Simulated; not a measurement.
# O6Ir2Ca2, r2SCAN: a self-consistent calculation at fixed positions

Program: an electronic-structure code (development build), plane waves with its own PAW datasets. The cell is strained, with displaced atoms. It was generated, and needn't be a real material.

## Input

Lengths are in Å, energies in eV and positions fractional. Keys for the starting density, mixing and convergence are left out.

```yaml
crystal:
  lattice:
    - [3.100988, 0.012324, -0.059075]
    - [1.531186, -4.810368, -0.084858]
    - [0.136991, -0.081877, -7.107317]
  atoms:
    - { symbol: O, position: [0.601289, 0.739625, 0.944677] }
    - { symbol: O, position: [0.364646, 0.257816, 0.438628] }
    - { symbol: O, position: [0.389591, 0.240146, 0.055762] }
    - { symbol: O, position: [0.621842, 0.7482, 0.568588] }
    - { symbol: O, position: [0.941096, 0.121704, 0.757442] }
    - { symbol: O, position: [0.075869, 0.866223, 0.255911] }
    - { symbol: Ir, position: [0.024782, 0.982637, 0.990224] }
    - { symbol: Ir, position: [0.995886, 0.013064, 0.497657] }
    - { symbol: Ca, position: [0.227248, 0.49408, 0.750445] }
    - { symbol: Ca, position: [0.749018, 0.516426, 0.2498] }
kpoints:
  mp_grid: { grid: [6, 4, 3], shift: [0.0, 0.5, 0.0] }
magnetization:
  spin_polarized: false
scf:
  occupations: { method: fermi_dirac }
  lower_state_search: "off"
hamiltonian:
  pseudopotentials: { kind: paw }
  xc: r2scan
basis:
  ecutwfc: 500
```

## Result

- Free energy: -30954.2835 eV per cell, -3095.4284 eV per atom (its zero depends on the PAW datasets)
- Energy extrapolated to zero smearing: -30954.2020 eV per cell
- Valence electrons: 90
- k-points at the start of the run: 36
- Spin: not polarised

Electrons near each atom are the smooth valence density's integral over a sphere (radii in Å: O 0.95, Ir 1.40, Ca 1.40). The spheres may overlap, only waves up to 11 Å⁻¹ are summed, and the values aren't ionic charges.

| Atom | Electrons |
|---|---|
| O 1 | 5.85 |
| O 2 | 5.81 |
| O 3 | 5.75 |
| O 4 | 5.76 |
| O 5 | 5.97 |
| O 6 | 5.89 |
| Ir 7 | 17.08 |
| Ir 8 | 16.78 |
| Ca 9 | 8.69 |
| Ca 10 | 8.69 |

Long-wave Fourier components of the smooth valence density, as its integral over the cell times exp(-iG·r), in electrons:

| h k l | d, Å | Re | Im |
|---|---|---|---|
| 0 0 1 | 7.102 | 0.29 | 0.91 |
| 0 1 0 | 4.815 | 18.6 | 1.17 |
| 0 1 1 | 4.029 | 0.82 | 2.72 |
| 0 1 -1 | 3.943 | -0.36 | 1.42 |
| 0 0 2 | 3.551 | 14.1 | 2.22 |
| 1 0 0 | 2.958 | 14.9 | -2.09 |
| 1 1 0 | 2.943 | 14.2 | -1.82 |
| 0 1 2 | 2.890 | 24.0 | 0.78 |
| 0 1 -2 | 2.827 | 22.0 | -2.02 |
| 1 1 1 | 2.762 | -1.92 | -0.29 |
| 1 0 1 | 2.760 | 1.81 | -0.31 |
| 1 0 -1 | 2.702 | -3.68 | -2.47 |
| 1 1 -1 | 2.678 | 2.94 | -0.48 |
| 0 2 0 | 2.408 | 8.52 | -0.90 |

This state isn't known to be the ground state.
